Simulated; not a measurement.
# SnSr, revPBE: a self-consistent calculation at fixed positions

Program: an electronic-structure code (development build), plane waves with its own PAW datasets. The cell is a known structure type with other elements put in, at an estimated volume. It was generated, and needn't be a real material.

## Input

Lengths are in Å, energies in eV and positions fractional. Keys for the starting density, mixing and convergence are left out.

```yaml
crystal:
  lattice:
    - [4.082401, 0.0, 0.0]
    - [0.0, 4.082401, 0.0]
    - [0.0, 0.0, 4.082401]
  atoms:
    - { symbol: Sn, position: [0.0, 0.0, 0.0] }
    - { symbol: Sr, position: [0.5, 0.5, 0.5] }
kpoints:
  mp_grid: { grid: [5, 5, 5], shift: [0.0, 0.0, 0.0] }
magnetization:
  spin_polarized: false
scf:
  occupations: { method: fermi_dirac, width: 0.0332 }
  lower_state_search: "off"
hamiltonian:
  pseudopotentials: { kind: paw }
  xc: revpbe
basis:
  ecutwfc: 420
```

## Result

- Free energy: -9580.4453 eV per cell, -4790.2227 eV per atom (its zero depends on the PAW datasets)
- Energy extrapolated to zero smearing: -9580.4435 eV per cell
- Valence electrons: 24
- k-points at the start of the run: 10
- Spin: not polarised

Electrons near each atom are the smooth valence density's integral over a sphere (radii in Å: Sn 1.40, Sr 1.40). The spheres may overlap, only waves up to 11 Å⁻¹ are summed, and the values aren't ionic charges.

| Atom | Electrons |
|---|---|
| Sn 1 | 12.17 |
| Sr 2 | 8.03 |

Long-wave Fourier components of the smooth valence density, as the integral over the cell of the density times exp(-iG·r), in electrons:

| h k l | d, Å | Re | Im |
|---|---|---|---|
| 0 0 1 | 4.082 | 4.01 | 0.00 |
| 0 1 0 | 4.082 | 4.01 | 0.00 |
| 1 0 0 | 4.082 | 4.01 | 0.00 |
| 0 1 1 | 2.887 | 12.2 | 0.00 |
| 0 1 -1 | 2.887 | 12.2 | 0.00 |
| 1 0 1 | 2.887 | 12.2 | 0.00 |
| 1 0 -1 | 2.887 | 12.2 | 0.00 |
| 1 1 0 | 2.887 | 12.2 | 0.00 |
| 1 -1 0 | 2.887 | 12.2 | 0.00 |
| 1 1 1 | 2.357 | 2.97 | 0.00 |
| 1 1 -1 | 2.357 | 2.97 | 0.00 |
| 1 -1 1 | 2.357 | 2.97 | 0.00 |
| 1 -1 -1 | 2.357 | 2.97 | 0.00 |
| 0 0 2 | 2.041 | 7.80 | 0.00 |

This state isn't known to be the ground state.
